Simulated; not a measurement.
# Yb4Ge8Ni4, PBE: a self-consistent calculation at fixed positions

Program: an electronic-structure code (development build), plane waves with its own PAW datasets. The cell is strained, with displaced atoms. It was generated, and needn't be a real material.

## Input

Lengths are in Å, energies in eV and positions fractional. Keys for the starting density, mixing and convergence are left out.

```yaml
crystal:
  lattice:
    - [0.003086, 8.569089, -0.011907]
    - [4.153186, 0.001499, -0.010728]
    - [2.098777, 4.296421, -7.92152]
  atoms:
    - { symbol: Yb, position: [0.303494, 0.299901, 0.395277] }
    - { symbol: Yb, position: [0.698689, 0.733159, 0.587326] }
    - { symbol: Yb, position: [0.72911, 0.507011, 0.00105] }
    - { symbol: Yb, position: [0.250161, 0.495802, 0.015023] }
    - { symbol: Ge, position: [0.650917, 0.312654, 0.3871] }
    - { symbol: Ge, position: [0.953757, 0.304738, 0.400066] }
    - { symbol: Ge, position: [0.333165, 0.672912, 0.614585] }
    - { symbol: Ge, position: [0.041435, 0.703647, 0.600232] }
    - { symbol: Ge, position: [0.09143, 0.098598, 0.83462] }
    - { symbol: Ge, position: [0.925515, 0.929964, 0.149247] }
    - { symbol: Ge, position: [0.421854, 0.915606, 0.157875] }
    - { symbol: Ge, position: [0.580697, 0.098786, 0.841925] }
    - { symbol: Ni, position: [0.399111, 0.173493, 0.68326] }
    - { symbol: Ni, position: [0.889448, 0.154507, 0.712506] }
    - { symbol: Ni, position: [0.605614, 0.890896, 0.284529] }
    - { symbol: Ni, position: [0.12326, 0.850015, 0.300733] }
kpoints:
  mp_grid: { grid: [3, 5, 3], shift: [0.0, 0.0, 0.5] }
magnetization:
  spin_polarized: false
scf:
  occupations: { method: fermi_dirac }
  lower_state_search: "off"
hamiltonian:
  pseudopotentials: { kind: paw }
  xc: pbe
basis:
  ecutwfc: 420
```

## Result

- Free energy: -112907.6640 eV per cell, -7056.7290 eV per atom (its zero depends on the PAW datasets)
- Energy extrapolated to zero smearing: -112907.3812 eV per cell
- Valence electrons: 280
- k-points at the start of the run: 23
- Spin: not polarised

Electrons near each atom are the smooth valence density's integral over a sphere (radii in Å: Yb 1.40, Ge 1.40, Ni 1.38). The spheres may overlap, only waves up to 11 Å⁻¹ are summed, and the values aren't ionic charges.

| Atom | Electrons |
|---|---|
| Yb 1 | 22.18 |
| Yb 2 | 22.16 |
| Yb 3 | 22.00 |
| Yb 4 | 21.99 |
| Ge 5 | 13.16 |
| Ge 6 | 13.12 |
| Ge 7 | 13.21 |
| Ge 8 | 13.16 |
| Ge 9 | 13.04 |
| Ge 10 | 12.99 |
| Ge 11 | 13.33 |
| Ge 12 | 13.15 |
| Ni 13 | 18.04 |
| Ni 14 | 17.90 |
| Ni 15 | 17.91 |
| Ni 16 | 17.96 |

Long-wave Fourier components of the smooth valence density, as the integral over the cell of the density times exp(-iG·r), in electrons:

| h k l | d, Å | Re | Im |
|---|---|---|---|
| 0 0 1 | 7.910 | -24.6 | -4.12 |
| 1 0 1 | 7.544 | -8.68 | 5.17 |
| 1 0 0 | 7.526 | -8.67 | -2.04 |
| 1 0 2 | 4.497 | 4.80 | 5.40 |
| 1 0 -1 | 4.486 | 9.22 | -1.49 |
| 2 0 1 | 4.285 | -30.3 | -2.46 |
| 0 1 1 | 4.022 | 10.7 | -1.51 |
| 0 1 0 | 4.012 | 12.3 | -5.82 |
| 0 0 2 | 3.955 | -6.88 | -6.05 |
| 2 0 2 | 3.772 | -5.99 | -3.14 |
| 2 0 0 | 3.763 | -22.2 | -6.53 |
| 1 1 1 | 3.738 | 13.9 | -4.16 |
| 1 -1 0 | 3.736 | 12.0 | 3.15 |
| 1 1 2 | 3.388 | -4.57 | 3.12 |

This state isn't known to be the ground state. Spin polarisation was switched off, and a magnetic state may lie much lower.
